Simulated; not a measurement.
# Co8C4, r2SCAN: a self-consistent calculation at fixed positions

Program: an electronic-structure code (development build), plane waves with its own PAW datasets. The cell is disordered. It was generated, and needn't be a real material.

## Input

Lengths are in Å, energies in eV and positions fractional. Keys for the starting density, mixing and convergence are left out.

```yaml
crystal:
  lattice:
    - [5.843009, 0.739587, 1.996489]
    - [0.645952, 4.551471, -0.562836]
    - [-0.20436, -0.189415, 4.848619]
  atoms:
    - { symbol: Co, position: [0.001253, 0.436924, 0.65691] }
    - { symbol: Co, position: [0.993598, 0.71367, 0.122795] }
    - { symbol: Co, position: [0.669709, 0.845423, 0.592131] }
    - { symbol: Co, position: [0.322748, 0.253434, 0.823795] }
    - { symbol: Co, position: [0.11108, 0.906086, 0.69112] }
    - { symbol: Co, position: [0.625002, 0.630265, 0.022054] }
    - { symbol: Co, position: [0.331968, 0.102333, 0.271606] }
    - { symbol: Co, position: [0.722485, 0.10276, 0.025605] }
    - { symbol: C, position: [0.401604, 0.658331, 0.766725] }
    - { symbol: C, position: [0.874928, 0.121809, 0.438807] }
    - { symbol: C, position: [0.284354, 0.667563, 0.257474] }
    - { symbol: C, position: [0.798477, 0.433312, 0.290047] }
kpoints:
  mp_grid: { grid: [3, 4, 4], shift: [0.0, 0.5, 0.5] }
magnetization:
  spin_polarized: false
scf:
  occupations: { method: fermi_dirac }
  lower_state_search: "off"
hamiltonian:
  pseudopotentials: { kind: paw }
  xc: r2scan
basis:
  ecutwfc: 500
```

## Result

- Free energy: -42044.6207 eV per cell, -3503.7184 eV per atom (its zero depends on the PAW datasets)
- Energy extrapolated to zero smearing: -42044.3279 eV per cell
- Valence electrons: 152
- k-points at the start of the run: 24
- Spin: not polarised

Electrons near each atom are the smooth valence density's integral over a sphere (radii in Å: Co 1.39, C 1.06). The spheres may overlap, only waves up to 11 Å⁻¹ are summed, and the values aren't ionic charges.

| Atom | Electrons |
|---|---|
| Co 1 | 16.97 |
| Co 2 | 17.19 |
| Co 3 | 17.10 |
| Co 4 | 16.76 |
| Co 5 | 17.05 |
| Co 6 | 17.14 |
| Co 7 | 16.72 |
| Co 8 | 16.94 |
| C 9 | 3.46 |
| C 10 | 3.61 |
| C 11 | 3.49 |
| C 12 | 3.64 |

Long-wave Fourier components of the smooth valence density, as its integral over the cell times exp(-iG·r), in electrons:

| h k l | d, Å | Re | Im |
|---|---|---|---|
| 1 0 0 | 5.757 | 7.16 | 3.31 |
| 0 0 1 | 4.534 | 15.0 | 13.9 |
| 0 1 0 | 4.400 | 12.9 | 9.14 |
| 1 0 1 | 4.299 | -5.18 | 18.9 |
| 1 1 0 | 4.061 | -28.0 | 4.44 |
| 0 1 -1 | 3.616 | -10.1 | 2.76 |
| 1 -1 0 | 3.115 | 8.54 | -12.9 |
| 1 -1 1 | 3.113 | -8.18 | -0.11 |
| 1 0 -1 | 3.108 | -17.2 | 2.11 |
| 1 1 1 | 3.038 | 12.0 | 9.95 |
| 1 1 -1 | 3.013 | 7.46 | 16.3 |
| 2 0 1 | 2.888 | 11.6 | 4.22 |
| 2 0 0 | 2.878 | -8.23 | -11.7 |
| 0 1 1 | 2.838 | -3.38 | -4.38 |

This state isn't known to be the ground state.
